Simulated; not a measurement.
# O8As2B2, a composed functional: a self-consistent calculation at fixed positions

Program: an electronic-structure code (development build), plane waves with its own PAW datasets. The cell is a slab in vacuum. It was generated, and needn't be a real material.

## Input

Lengths are in Å, energies in eV and positions fractional. Keys for the starting density, mixing and convergence are left out.

```yaml
crystal:
  lattice:
    - [4.562077, 0.0, 0.0]
    - [2.28037, 4.163994, 0.0]
    - [0.0, 0.0, 14.843177]
  atoms:
    - { symbol: O, position: [0.041137, 0.805706, 0.221915] }
    - { symbol: O, position: [0.749798, 0.397132, 0.473374] }
    - { symbol: O, position: [0.078942, 0.911659, 0.041415] }
    - { symbol: O, position: [0.78766, 0.529726, 0.299016] }
    - { symbol: O, position: [0.888016, 0.457698, 0.078635] }
    - { symbol: O, position: [0.582359, 0.078971, 0.330872] }
    - { symbol: O, position: [0.445446, 0.098534, 0.115444] }
    - { symbol: O, position: [0.163763, 0.689697, 0.374779] }
    - { symbol: As, position: [0.86367, 0.819277, 0.113272] }
    - { symbol: As, position: [0.562104, 0.418051, 0.374566] }
    - { symbol: B, position: [0.187316, 0.173744, 0.049744] }
    - { symbol: B, position: [0.896866, 0.770824, 0.306624] }
kpoints:
  mp_grid: { grid: [5, 4, 1], shift: [0.0, 0.0, 0.0] }
magnetization:
  spin_polarized: false
scf:
  occupations: { method: fermi_dirac }
  lower_state_search: "off"
hamiltonian:
  pseudopotentials: { kind: paw }
  xc: { exchange: r2scan, correlation: pbesol }
basis:
  ecutwfc: 500
```

## Result

- Free energy: -14609.6358 eV per cell, -1217.4696 eV per atom (its zero depends on the PAW datasets)
- Energy extrapolated to zero smearing: -14609.5392 eV per cell
- Valence electrons: 84
- k-points at the start of the run: 11
- Spin: not polarised

Electrons near each atom are the smooth valence density's integral over a sphere (radii in Å: O 0.95, As 1.40, B 1.15). The spheres may overlap, only waves up to 11 Å⁻¹ are summed, and the values aren't ionic charges.

| Atom | Electrons |
|---|---|
| O 1 | 5.83 |
| O 2 | 5.65 |
| O 3 | 5.95 |
| O 4 | 5.93 |
| O 5 | 5.90 |
| O 6 | 5.93 |
| O 7 | 5.91 |
| O 8 | 5.99 |
| As 9 | 16.23 |
| As 10 | 16.64 |
| B 11 | 4.11 |
| B 12 | 4.84 |

Long-wave Fourier components of the smooth valence density, as the integral over the cell of the density times exp(-iG·r), in electrons:

| h k l | d, Å | Re | Im |
|---|---|---|---|
| 0 0 1 | 14.843 | 3.87 | -53.6 |
| 0 0 2 | 7.422 | 3.11 | 0.87 |
| 0 0 3 | 4.948 | 12.4 | -31.3 |
| 0 1 0 | 4.164 | -5.45 | 8.35 |
| 0 1 1 | 4.009 | 27.3 | 13.5 |
| 0 1 -1 | 4.009 | 10.9 | 7.36 |
| 1 0 0 | 4.001 | 6.82 | 18.5 |
| 1 1 0 | 4.001 | 6.53 | 13.1 |
| 1 0 1 | 3.863 | 29.9 | -6.48 |
| 1 0 -1 | 3.863 | 5.73 | -1.36 |
| 1 1 1 | 3.863 | -2.76 | 2.28 |
| 1 1 -1 | 3.863 | -28.8 | 5.74 |
| 0 0 4 | 3.711 | -22.6 | -19.2 |
| 0 1 2 | 3.631 | 9.13 | -25.0 |

This state isn't known to be the ground state.
